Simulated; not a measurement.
# Si2Ag2Sr, r2SCAN: a self-consistent calculation at fixed positions

Program: an electronic-structure code (development build), plane waves with its own PAW datasets. The cell is strained, with displaced atoms. It was generated, and needn't be a real material.

## Input

Lengths are in Å, energies in eV and positions fractional. Keys for the starting density, mixing and convergence are left out.

```yaml
crystal:
  lattice:
    - [-0.031787, 4.360563, -0.012723]
    - [4.347274, -0.031787, 0.032141]
    - [2.119291, 2.179609, -5.206185]
  atoms:
    - { symbol: Si, position: [0.343408, 0.385526, 0.235899] }
    - { symbol: Si, position: [0.645476, 0.562385, 0.768097] }
    - { symbol: Ag, position: [0.775706, 0.245542, 0.491366] }
    - { symbol: Ag, position: [0.231977, 0.741802, 0.500251] }
    - { symbol: Sr, position: [0.007398, 0.962553, 0.02652] }
kpoints:
  mp_grid: { grid: [5, 5, 4], shift: [0.5, 0.0, 0.0] }
magnetization:
  spin_polarized: false
scf:
  occupations: { method: gaussian, width: 0.2044 }
  lower_state_search: "off"
hamiltonian:
  pseudopotentials: { kind: paw }
  xc: r2scan
basis:
  ecutwfc: 500
```

## Result

- Free energy: -20042.0633 eV per cell, -4008.4127 eV per atom (its zero depends on the PAW datasets)
- Energy extrapolated to zero smearing: -20042.0499 eV per cell
- Valence electrons: 56
- k-points at the start of the run: 51
- Spin: not polarised

Electrons near each atom are the smooth valence density's integral over a sphere (radii in Å: Si 1.40, Ag 1.40, Sr 1.40). The spheres may overlap, only waves up to 11 Å⁻¹ are summed, and the values aren't ionic charges.

| Atom | Electrons |
|---|---|
| Si 1 | 3.51 |
| Si 2 | 3.41 |
| Ag 3 | 18.33 |
| Ag 4 | 18.29 |
| Sr 5 | 8.09 |

Long-wave Fourier components of the smooth valence density, as its integral over the cell times exp(-iG·r), in electrons:

| h k l | d, Å | Re | Im |
|---|---|---|---|
| 0 0 1 | 5.215 | -24.9 | -2.11 |
| 0 1 0 | 4.033 | 2.29 | 0.88 |
| 1 0 1 | 4.031 | -0.72 | -1.40 |
| 1 0 0 | 4.015 | 7.93 | -0.48 |
| 0 1 1 | 3.991 | 3.24 | 0.03 |
| 1 -1 0 | 3.101 | -18.9 | 0.04 |
| 1 1 1 | 3.056 | -18.5 | -0.53 |
| 0 1 -1 | 2.735 | 5.35 | 1.72 |
| 1 0 2 | 2.726 | 6.29 | -1.44 |
| 1 0 -1 | 2.711 | 1.27 | 0.74 |
| 0 1 2 | 2.696 | 6.04 | -0.14 |
| 1 -1 1 | 2.683 | 27.2 | -2.67 |
| 1 -1 -1 | 2.648 | 26.0 | -2.43 |
| 1 1 0 | 2.644 | 26.4 | 1.10 |

This state isn't known to be the ground state.
